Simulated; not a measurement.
# AlAs, a composed functional: a self-consistent calculation at fixed positions

Program: an electronic-structure code (development build), plane waves with its own PAW datasets. The cell is disordered. It was generated, and needn't be a real material.

## Input

Lengths are in Å, energies in eV and positions fractional. Keys for the starting density, mixing and convergence are left out.

```yaml
crystal:
  lattice:
    - [3.952025, -0.417386, -0.329225]
    - [-0.432955, 3.24895, 0.088149]
    - [-0.402779, -0.078409, 3.569457]
  atoms:
    - { symbol: Al, position: [0.39647, 0.611648, 0.191715] }
    - { symbol: As, position: [0.767304, 0.207616, 0.758543] }
kpoints:
  mp_grid: { grid: [5, 6, 5], shift: [0.0, 0.5, 0.0] }
magnetization:
  spin_polarized: false
scf:
  occupations: { method: fermi_dirac }
  lower_state_search: "off"
hamiltonian:
  pseudopotentials: { kind: paw }
  xc: { exchange: rpbe, correlation: lyp }
basis:
  ecutwfc: 420
```

## Result

- Free energy: -5402.7207 eV per cell, -2701.3604 eV per atom (its zero depends on the PAW datasets)
- Energy extrapolated to zero smearing: -5402.7055 eV per cell
- Valence electrons: 18
- k-points at the start of the run: 75
- Spin: not polarised

Electrons near each atom are the smooth valence density's integral over a sphere (radii in Å: Al 1.40, As 1.40). The spheres may overlap, only waves up to 11 Å⁻¹ are summed, and the values aren't ionic charges.

| Atom | Electrons |
|---|---|
| Al 1 | 1.81 |
| As 2 | 13.93 |

Long-wave Fourier components of the smooth valence density, as its integral over the cell times exp(-iG·r), in electrons:

| h k l | d, Å | Re | Im |
|---|---|---|---|
| 1 0 0 | 3.802 | 0.42 | 10.8 |
| 0 0 1 | 3.526 | 0.90 | 10.3 |
| 0 1 0 | 3.184 | 2.30 | -9.75 |
| 1 0 -1 | 2.874 | 9.80 | -0.90 |
| 1 -1 0 | 2.789 | -8.83 | 3.81 |
| 0 1 -1 | 2.395 | -8.10 | -2.70 |
| 1 0 1 | 2.369 | -8.24 | 1.36 |
| 0 1 1 | 2.333 | 8.07 | 1.76 |
| 1 -1 -1 | 2.324 | 2.55 | 7.84 |
| 1 1 0 | 2.198 | 7.66 | 1.23 |
| 1 -1 1 | 2.072 | -3.18 | -6.68 |
| 1 1 -1 | 1.984 | 1.37 | -6.98 |
| 2 0 0 | 1.901 | -6.50 | 1.24 |
| 2 -1 0 | 1.835 | -3.07 | -5.63 |

This state isn't known to be the ground state.
